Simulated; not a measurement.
# LaP, PBE: a self-consistent calculation at fixed positions

Program: an electronic-structure code (development build), plane waves with its own PAW datasets. The cell is a known structure type with other elements put in, then strained and with its atoms displaced. It was generated, and needn't be a real material.

## Input

Lengths are in Å, energies in eV and positions fractional. Keys for the starting density, mixing and convergence are left out.

```yaml
crystal:
  lattice:
    - [-0.028884, 3.00986, 2.891757]
    - [2.884083, 0.01208, 2.850793]
    - [2.94853, 3.033342, -0.052366]
  atoms:
    - { symbol: La, position: [0.03786, 0.008903, 0.001782] }
    - { symbol: P, position: [0.505711, 0.573966, 0.460991] }
kpoints:
  mp_grid: { grid: [5, 5, 5], shift: [0.0, 0.5, 0.0] }
magnetization:
  spin_polarized: false
scf:
  occupations: { method: fermi_dirac }
  lower_state_search: "off"
hamiltonian:
  pseudopotentials: { kind: paw }
  xc: pbe
basis:
  ecutwfc: 420
```

## Result

- Free energy: -7008.7638 eV per cell, -3504.3819 eV per atom (its zero depends on the PAW datasets)
- Energy extrapolated to zero smearing: -7008.7629 eV per cell
- Valence electrons: 16
- k-points at the start of the run: 63
- Spin: not polarised

Electrons near each atom are the smooth valence density's integral over a sphere (radii in Å: La 1.40, P 1.39). The spheres may overlap, only waves up to 11 Å⁻¹ are summed, and the values aren't ionic charges.

| Atom | Electrons |
|---|---|
| La 1 | 8.27 |
| P 2 | 4.63 |

Long-wave Fourier components of the smooth valence density, as its integral over the cell times exp(-iG·r), in electrons:

| h k l | d, Å | Re | Im |
|---|---|---|---|
| 0 0 1 | 3.457 | 2.61 | -0.67 |
| 1 0 0 | 3.421 | 2.37 | -1.08 |
| 1 1 1 | 3.374 | 2.33 | -0.86 |
| 0 1 0 | 3.356 | 2.71 | 0.81 |
| 1 0 1 | 3.015 | 5.77 | -0.56 |
| 0 1 1 | 2.929 | 5.56 | -0.66 |
| 1 1 0 | 2.896 | 5.09 | -1.93 |
| 1 1 2 | 2.114 | 2.09 | -0.55 |
| 1 0 -1 | 2.093 | 2.02 | -0.49 |
| 0 1 -1 | 2.093 | 1.99 | -0.34 |
| 1 -1 0 | 2.089 | 2.02 | -0.14 |
| 2 1 1 | 2.085 | 1.79 | -0.98 |
| 1 2 1 | 2.027 | 1.64 | -0.74 |
| 1 0 2 | 1.820 | 0.90 | -0.28 |

This state isn't known to be the ground state.
